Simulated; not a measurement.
# Au8Al2C6, a composed functional: a self-consistent calculation at fixed positions

Program: an electronic-structure code (development build), plane waves with its own PAW datasets. The cell is a known structure type with other elements put in, at an estimated volume, with no exact symmetry. It was generated, and needn't be a real material.

## Input

Lengths are in Å, energies in eV and positions fractional. Keys for the starting density, mixing and convergence are left out.

```yaml
crystal:
  lattice:
    - [1.59285076, 2.7495339, -0.0199653]
    - [-1.58247057, 2.7435402, -0.02028013]
    - [0.00243739, -0.18000355, 24.17620693]
  atoms:
    - { symbol: Au, position: [0.280706, 0.327103, 0.048673] }
    - { symbol: Au, position: [0.686578, 0.787489, 0.539565] }
    - { symbol: Au, position: [0.431785, 0.260467, 0.439512] }
    - { symbol: Au, position: [0.597743, 0.751093, 0.949265] }
    - { symbol: Au, position: [0.005871, 0.026348, 0.147432] }
    - { symbol: Au, position: [0.988327, 0.964824, 0.660606] }
    - { symbol: Au, position: [0.030668, 0.972044, 0.341808] }
    - { symbol: Au, position: [0.109835, 0.917692, 0.83357] }
    - { symbol: Al, position: [0.264891, 0.409273, 0.250044] }
    - { symbol: Al, position: [0.604972, 0.663016, 0.754724] }
    - { symbol: C, position: [0.648192, 0.615897, 0.109776] }
    - { symbol: C, position: [0.374533, 0.335464, 0.610084] }
    - { symbol: C, position: [0.662897, 0.702999, 0.388] }
    - { symbol: C, position: [0.394832, 0.348584, 0.892928] }
    - { symbol: C, position: [0.048082, 0.008394, 0.999039] }
    - { symbol: C, position: [0.977713, 0.090223, 0.500468] }
kpoints:
  mp_grid: { grid: [6, 7, 1], shift: [0.5, 0.0, 0.5] }
magnetization:
  spin_polarized: false
scf:
  occupations: { method: fermi_dirac }
  lower_state_search: "off"
hamiltonian:
  pseudopotentials: { kind: paw }
  xc:
    exchange: { pbe: { weight: 1.0, kappa: 0.967, mu: 0.2733 } }
    correlation: { pbe: { weight: 1.0, beta: 0.0422 } }
basis:
  ecutwfc: 420
```

## Result

- Free energy: -108674.7749 eV per cell, -6792.1734 eV per atom (its zero depends on the PAW datasets)
- Energy extrapolated to zero smearing: -108674.6429 eV per cell
- Valence electrons: 182
- k-points at the start of the run: 21
- Spin: not polarised

Electrons near each atom are the smooth valence density's integral over a sphere (radii in Å: Au 1.40, Al 1.40, C 1.06). The spheres may overlap, only waves up to 11 Å⁻¹ are summed, and the values aren't ionic charges.

| Atom | Electrons |
|---|---|
| Au 1 | 18.34 |
| Au 2 | 18.38 |
| Au 3 | 18.33 |
| Au 4 | 18.34 |
| Au 5 | 18.39 |
| Au 6 | 18.04 |
| Au 7 | 18.21 |
| Au 8 | 18.08 |
| Al 9 | 1.86 |
| Al 10 | 2.13 |
| C 11 | 4.03 |
| C 12 | 3.61 |
| C 13 | 3.96 |
| C 14 | 3.66 |
| C 15 | 4.03 |
| C 16 | 4.01 |

Long-wave Fourier components of the smooth valence density, as its integral over the cell times exp(-iG·r), in electrons:

| h k l | d, Å | Re | Im |
|---|---|---|---|
| 0 0 1 | 24.174 | 0.72 | -0.78 |
| 0 0 2 | 12.087 | 34.9 | 2.99 |
| 0 0 3 | 8.058 | 1.49 | -10.3 |
| 0 0 4 | 6.044 | -25.6 | -2.07 |
| 0 0 5 | 4.835 | -2.19 | 2.82 |
| 0 0 6 | 4.029 | 33.1 | 4.75 |
| 0 0 7 | 3.454 | -2.10 | 15.9 |
| 0 0 8 | 3.022 | -27.5 | -10.8 |
| 1 0 0 | 2.753 | 14.0 | -7.16 |
| 1 1 0 | 2.746 | 14.7 | 3.92 |
| 0 1 0 | 2.744 | 37.0 | 7.56 |
| 1 0 -1 | 2.738 | 3.96 | -12.1 |
| 1 0 1 | 2.734 | -0.88 | -14.7 |
| 1 1 -1 | 2.733 | -0.09 | -14.0 |

This state isn't known to be the ground state.
